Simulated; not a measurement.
# H4Er2Fe2, PBE: a self-consistent calculation at fixed positions

Program: an electronic-structure code (development build), plane waves with its own PAW datasets. The cell is a known structure type with other elements put in, at an estimated volume. It was generated, and needn't be a real material.

## Input

Lengths are in Å, energies in eV and positions fractional. Keys for the starting density, mixing and convergence are left out.

```yaml
crystal:
  lattice:
    - [5.04868661, 0.0, 0.0]
    - [-0.61820693, 4.9988116, 0.0]
    - [0.0, 0.0, 3.04015057]
  atoms:
    - { symbol: H, position: [0.0, 0.0, 0.0] }
    - { symbol: Er, position: [0.274, 0.231, 0.5], spin: 3.0 }
    - { symbol: Er, position: [0.726, 0.769, 0.5], spin: 3.0 }
    - { symbol: H, position: [0.5, 0.0, 0.0] }
    - { symbol: H, position: [0.0, 0.5, 0.5] }
    - { symbol: H, position: [0.5, 0.5, 0.0] }
    - { symbol: Fe, position: [0.2, 0.736, 0.0], spin: 4.0 }
    - { symbol: Fe, position: [0.8, 0.264, 0.0], spin: 4.0 }
kpoints:
  mp_grid: { grid: [4, 4, 6], shift: [0.0, 0.5, 0.0] }
magnetization:
  spin_polarized: true
scf:
  occupations: { method: fermi_dirac }
hamiltonian:
  pseudopotentials: { kind: paw }
  xc: pbe
basis:
  ecutwfc: 420
```

## Result

- Free energy: -33199.9370 eV per cell, -4149.9921 eV per atom (its zero depends on the PAW datasets)
- Energy extrapolated to zero smearing: -33199.7999 eV per cell
- Valence electrons: 80
- k-points at the start of the run: 32
- Spin: collinear
- Total spin moment of the cell: about 8.7 μB

Electrons near each atom are the smooth valence density's integral over a sphere (radii in Å: H 0.66, Er 1.40, Fe 1.40). The spheres may overlap, only waves up to 11 Å⁻¹ are summed, and the values aren't ionic charges. The spin moments are the program's own, from other spheres that don't overlap.

| Atom | Electrons | Spin moment, μB |
|---|---|---|
| H 1 | 0.74 | 0.01 |
| Er 2 | 20.24 | 2.51 |
| Er 3 | 20.24 | 2.51 |
| H 4 | 0.69 | 0.00 |
| H 5 | 0.67 | -0.02 |
| H 6 | 0.69 | 0.01 |
| Fe 7 | 15.75 | 1.68 |
| Fe 8 | 15.75 | 1.68 |

Long-wave Fourier components of the smooth valence density, as its integral over the cell times exp(-iG·r), in electrons:

| h k l | d, Å | Re | Im |
|---|---|---|---|
| 1 0 0 | 5.011 | 3.17 | 0.00 |
| 0 1 0 | 4.999 | 1.94 | 0.00 |
| 1 -1 0 | 3.778 | 6.79 | 0.00 |
| 1 1 0 | 3.340 | -8.57 | 0.00 |
| 0 0 1 | 3.040 | -4.90 | 0.00 |
| 1 0 1 | 2.599 | 9.22 | 0.00 |
| 1 0 -1 | 2.599 | 9.22 | 0.00 |
| 0 1 1 | 2.598 | -3.78 | 0.00 |
| 0 1 -1 | 2.598 | -3.78 | 0.00 |
| 2 0 0 | 2.505 | -38.4 | 0.00 |
| 0 2 0 | 2.499 | -42.3 | 0.00 |
| 1 -1 1 | 2.369 | -41.1 | 0.00 |
| 1 -1 -1 | 2.369 | -41.1 | 0.00 |
| 2 -1 0 | 2.359 | -19.8 | 0.00 |

This state isn't known to be the ground state. An open f shell has many self-consistent states, and a run often ends in a higher one.
